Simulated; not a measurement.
# B4COCl6, r2SCAN: a self-consistent calculation at fixed positions

Program: an electronic-structure code (development build), plane waves with its own PAW datasets. The cell is a known structure type with other elements put in, at an estimated volume, with no exact symmetry. It was generated, and needn't be a real material.

## Input

Lengths are in Å, energies in eV and positions fractional. Keys for the starting density, mixing and convergence are left out.

```yaml
crystal:
  lattice:
    - [5.67211019, 3.27619926, 2.76275436]
    - [-5.58572819, 3.37566406, 2.44569869]
    - [0.12932974, -6.6824413, 2.64314835]
  atoms:
    - { symbol: B, position: [0.282181, 0.273872, 0.264472] }
    - { symbol: B, position: [0.316735, 0.302219, 0.075541] }
    - { symbol: B, position: [0.049255, 0.304111, 0.303547] }
    - { symbol: B, position: [0.310119, 0.076441, 0.323313] }
    - { symbol: C, position: [0.50618, 0.499522, 0.503454] }
    - { symbol: O, position: [0.650389, 0.655644, 0.643979] }
    - { symbol: Cl, position: [0.107992, 0.128509, 0.794111] }
    - { symbol: Cl, position: [0.795729, 0.123702, 0.121398] }
    - { symbol: Cl, position: [0.120485, 0.808489, 0.129758] }
    - { symbol: Cl, position: [0.541178, 0.543009, 0.083539] }
    - { symbol: Cl, position: [0.079584, 0.539102, 0.545155] }
    - { symbol: Cl, position: [0.543259, 0.077083, 0.532115] }
kpoints:
  mp_grid: { grid: [3, 3, 3], shift: [0.0, 0.0, 0.0] }
magnetization:
  spin_polarized: false
scf:
  occupations: { method: fermi_dirac, width: 0.1475 }
  lower_state_search: "off"
hamiltonian:
  pseudopotentials: { kind: paw }
  xc: r2scan
basis:
  ecutwfc: 500
```

## Result

- Free energy: -7952.6200 eV per cell, -662.7183 eV per atom (its zero depends on the PAW datasets)
- Energy extrapolated to zero smearing: -7952.6200 eV per cell
- Valence electrons: 64
- k-points at the start of the run: 14
- Spin: not polarised

Electrons near each atom are the smooth valence density's integral over a sphere (radii in Å: B 1.15, C 1.06, O 0.95, Cl 1.28). The spheres may overlap, only waves up to 11 Å⁻¹ are summed, and the values aren't ionic charges.

| Atom | Electrons |
|---|---|
| B 1 | 3.60 |
| B 2 | 3.06 |
| B 3 | 3.13 |
| B 4 | 3.16 |
| C 5 | 4.68 |
| O 6 | 5.94 |
| Cl 7 | 6.26 |
| Cl 8 | 6.38 |
| Cl 9 | 6.35 |
| Cl 10 | 6.22 |
| Cl 11 | 6.27 |
| Cl 12 | 6.23 |

Long-wave Fourier components of the smooth valence density, as its integral over the cell times exp(-iG·r), in electrons:

| h k l | d, Å | Re | Im |
|---|---|---|---|
| 1 0 0 | 6.244 | -2.29 | -4.82 |
| 0 0 1 | 6.194 | -3.09 | -6.31 |
| 0 1 0 | 5.991 | -2.04 | -5.97 |
| 0 1 -1 | 5.781 | 8.69 | 0.03 |
| 1 0 -1 | 5.695 | 8.86 | -0.96 |
| 1 -1 0 | 5.622 | 8.89 | 0.48 |
| 1 -1 1 | 4.280 | 6.41 | 4.02 |
| 1 1 -1 | 4.205 | 7.72 | 4.27 |
| 1 -1 -1 | 4.054 | 8.57 | -3.65 |
| 1 0 1 | 3.711 | 1.27 | -0.74 |
| 1 1 0 | 3.642 | 1.36 | -1.80 |
| 0 1 1 | 3.582 | 1.00 | -2.22 |
| 0 1 -2 | 3.448 | -14.2 | -1.56 |
| 2 -1 0 | 3.396 | -14.2 | 1.58 |

This state isn't known to be the ground state.
